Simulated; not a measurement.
# In2Ce4Ge4, a composed functional: a self-consistent calculation at fixed positions

Program: an electronic-structure code (development build), plane waves with its own PAW datasets. The cell is strained, with displaced atoms. It was generated, and needn't be a real material.

## Input

Lengths are in Å, energies in eV and positions fractional. Keys for the starting density, mixing and convergence are left out.

```yaml
crystal:
  lattice:
    - [7.655954, 0.101977, 0.045552]
    - [0.101977, 7.579058, -0.021926]
    - [0.026387, -0.012701, 4.384711]
  atoms:
    - { symbol: In, position: [0.987126, 0.017964, 0.972954] }
    - { symbol: In, position: [0.515172, 0.482818, 0.003024] }
    - { symbol: Ce, position: [0.195794, 0.690074, 0.525821] }
    - { symbol: Ce, position: [0.318668, 0.174432, 0.543202] }
    - { symbol: Ce, position: [0.831792, 0.360785, 0.472085] }
    - { symbol: Ce, position: [0.69576, 0.844759, 0.502803] }
    - { symbol: Ge, position: [0.384619, 0.886452, 0.010313] }
    - { symbol: Ge, position: [0.109157, 0.38382, 0.973144] }
    - { symbol: Ge, position: [0.626084, 0.107977, 0.022189] }
    - { symbol: Ge, position: [0.89382, 0.63469, 0.98868] }
kpoints:
  mp_grid: { grid: [3, 3, 4], shift: [0.5, 0.0, 0.5] }
magnetization:
  spin_polarized: false
scf:
  occupations: { method: cold, width: 0.1999 }
  lower_state_search: "off"
hamiltonian:
  pseudopotentials: { kind: paw }
  xc: { exchange: { b88: 0.45, rpw86: 0.55 }, correlation: pbe }
basis:
  ecutwfc: 420
```

## Result

- Free energy: -55013.4765 eV per cell, -5501.3476 eV per atom (its zero depends on the PAW datasets)
- Energy extrapolated to zero smearing: -55013.3996 eV per cell
- Valence electrons: 130
- k-points at the start of the run: 18
- Spin: not polarised

Electrons near each atom are the smooth valence density's integral over a sphere (radii in Å: In 1.40, Ce 1.40, Ge 1.40). The spheres may overlap, only waves up to 11 Å⁻¹ are summed, and the values aren't ionic charges.

| Atom | Electrons |
|---|---|
| In 1 | 11.48 |
| In 2 | 11.45 |
| Ce 3 | 9.29 |
| Ce 4 | 9.33 |
| Ce 5 | 9.35 |
| Ce 6 | 9.34 |
| Ge 7 | 13.05 |
| Ge 8 | 13.09 |
| Ge 9 | 13.07 |
| Ge 10 | 13.09 |

Long-wave Fourier components of the smooth valence density, as its integral over the cell times exp(-iG·r), in electrons:

| h k l | d, Å | Re | Im |
|---|---|---|---|
| 1 0 0 | 7.654 | 2.18 | 2.14 |
| 0 1 0 | 7.577 | 1.74 | -0.13 |
| 1 1 0 | 5.458 | -13.3 | 0.87 |
| 1 -1 0 | 5.314 | -12.7 | -0.06 |
| 0 0 1 | 4.384 | 36.4 | 3.92 |
| 2 0 0 | 3.827 | 6.41 | 1.89 |
| 1 0 1 | 3.824 | 5.19 | 6.38 |
| 0 1 -1 | 3.805 | 1.30 | -0.76 |
| 0 2 0 | 3.788 | 9.71 | 2.75 |
| 0 1 1 | 3.785 | 1.15 | -2.20 |
| 1 0 -1 | 3.785 | -4.09 | -2.39 |
| 2 1 0 | 3.453 | -17.2 | -0.97 |
| 1 2 0 | 3.432 | 7.15 | 1.77 |
| 1 1 1 | 3.425 | -2.21 | -0.70 |

This state isn't known to be the ground state.
